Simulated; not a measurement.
# Cu2Se2, PBE: a self-consistent calculation at fixed positions

Program: an electronic-structure code (development build), plane waves with its own PAW datasets. The cell is a known structure type with other elements put in, at an estimated volume. It was generated, and needn't be a real material.

## Input

Lengths are in Å, energies in eV and positions fractional. Keys for the starting density, mixing and convergence are left out.

```yaml
crystal:
  lattice:
    - [5.284613, 2.6423065, 2.6423065]
    - [2.6423065, 5.284613, 2.6423065]
    - [2.6423065, 2.6423065, 5.284613]
  atoms:
    - { symbol: Cu, position: [0.0, 0.0, 0.0], spin: 1.0 }
    - { symbol: Cu, position: [0.5, 0.5, 0.5], spin: 1.0 }
    - { symbol: Se, position: [0.25, 0.25, 0.25] }
    - { symbol: Se, position: [0.75, 0.75, 0.75] }
kpoints:
  mp_grid: { grid: [6, 6, 6], shift: [0.5, 0.5, 0.5] }
magnetization:
  spin_polarized: true
scf:
  occupations: { method: gaussian, width: 0.0922 }
hamiltonian:
  pseudopotentials: { kind: paw }
  xc: pbe
basis:
  ecutwfc: 420
```

## Result

- Free energy: -24188.6035 eV per cell, -6047.1509 eV per atom (its zero depends on the PAW datasets)
- Energy extrapolated to zero smearing: -24188.5980 eV per cell
- Valence electrons: 70
- k-points at the start of the run: 28
- Spin: collinear, with every site's spin moment under 0.01 μB

Electrons near each atom are the smooth valence density's integral over a sphere (radii in Å: Cu 1.40, Se 1.40). The spheres may overlap, only waves up to 11 Å⁻¹ are summed, and the values aren't ionic charges.

| Atom | Electrons |
|---|---|
| Cu 1 | 18.41 |
| Cu 2 | 18.41 |
| Se 3 | 15.02 |
| Se 4 | 15.02 |

Long-wave Fourier components of the smooth valence density, as the integral over the cell of the density times exp(-iG·r), in electrons:

| h k l | d, Å | Re | Im |
|---|---|---|---|
| 1 1 0 | 3.051 | 7.33 | 0.00 |
| 0 1 1 | 3.051 | 7.33 | 0.00 |
| 1 0 1 | 3.051 | 7.33 | 0.00 |
| 2 2 2 | 3.051 | 7.29 | 0.00 |
| 2 1 1 | 2.642 | 47.1 | 0.00 |
| 1 1 2 | 2.642 | 47.1 | 0.00 |
| 1 2 1 | 2.642 | 47.1 | 0.00 |
| 3 2 3 | 1.868 | 36.1 | 0.00 |
| 3 3 2 | 1.868 | 36.1 | 0.00 |
| 0 1 -1 | 1.868 | 36.0 | 0.00 |
| 1 0 -1 | 1.868 | 36.0 | 0.00 |
| 1 -1 0 | 1.868 | 36.0 | 0.00 |
| 2 3 3 | 1.868 | 36.1 | 0.00 |
| 3 1 2 | 1.593 | 6.40 | 0.00 |

This state isn't known to be the ground state.
